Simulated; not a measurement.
# Mg2Pb2Li4, a composed functional: a self-consistent calculation at fixed positions

Program: an electronic-structure code (development build), plane waves with its own PAW datasets. The cell is strained, with displaced atoms. It was generated, and needn't be a real material.

## Input

Lengths are in Å, energies in eV and positions fractional. Keys for the starting density, mixing and convergence are left out.

```yaml
crystal:
  lattice:
    - [-3.316955, 6.883808, 3.633408]
    - [3.346815, 0.102651, 3.457965]
    - [3.446332, 3.505025, 0.003135]
  atoms:
    - { symbol: Mg, position: [0.997518, 0.979377, 0.017915] }
    - { symbol: Mg, position: [0.508224, 0.580038, 0.929543] }
    - { symbol: Pb, position: [0.246061, 0.801415, 0.472582] }
    - { symbol: Pb, position: [0.799104, 0.308165, 0.438151] }
    - { symbol: Li, position: [0.151527, 0.316882, 0.234972] }
    - { symbol: Li, position: [0.594443, 0.875969, 0.261135] }
    - { symbol: Li, position: [0.36507, 0.106884, 0.734889] }
    - { symbol: Li, position: [0.873193, 0.721973, 0.720561] }
kpoints:
  mp_grid: { grid: [3, 4, 5], shift: [0.0, 0.0, 0.5] }
magnetization:
  spin_polarized: false
scf:
  occupations: { method: fermi_dirac, width: 0.0136 }
  lower_state_search: "off"
hamiltonian:
  pseudopotentials: { kind: paw }
  xc: { exchange: r2scan, correlation: pbe }
basis:
  ecutwfc: 500
```

## Result

- Free energy: -28512.6634 eV per cell, -3564.0829 eV per atom (its zero depends on the PAW datasets)
- Energy extrapolated to zero smearing: -28512.6630 eV per cell
- Valence electrons: 60
- k-points at the start of the run: 31
- Spin: not polarised

Electrons near each atom are the smooth valence density's integral over a sphere (radii in Å: Mg 1.40, Pb 1.40, Li 1.40). The spheres may overlap, only waves up to 11 Å⁻¹ are summed, and the values aren't ionic charges.

| Atom | Electrons |
|---|---|
| Mg 1 | 8.77 |
| Mg 2 | 8.75 |
| Pb 3 | 12.16 |
| Pb 4 | 12.11 |
| Li 5 | 2.88 |
| Li 6 | 2.63 |
| Li 7 | 2.67 |
| Li 8 | 2.78 |

Long-wave Fourier components of the smooth valence density, as the integral over the cell of the density times exp(-iG·r), in electrons:

| h k l | d, Å | Re | Im |
|---|---|---|---|
| 1 0 0 | 7.996 | 3.61 | -0.75 |
| 1 0 1 | 4.173 | -0.94 | -3.76 |
| 0 1 0 | 4.129 | 2.56 | 5.37 |
| 0 1 1 | 4.123 | -3.22 | 0.84 |
| 1 1 1 | 4.023 | -4.41 | 3.48 |
| 0 0 1 | 4.020 | -4.14 | -2.86 |
| 2 0 0 | 3.998 | -2.07 | 4.85 |
| 1 -1 0 | 3.866 | -1.71 | -1.18 |
| 1 1 0 | 3.498 | 21.4 | -10.9 |
| 2 0 1 | 3.445 | 23.5 | 0.85 |
| 1 -1 -1 | 3.387 | 24.0 | -1.12 |
| 2 1 1 | 3.228 | -4.36 | 1.75 |
| 1 0 -1 | 3.201 | -2.65 | 5.31 |
| 2 -1 0 | 3.065 | -2.50 | -4.30 |

This state isn't known to be the ground state.
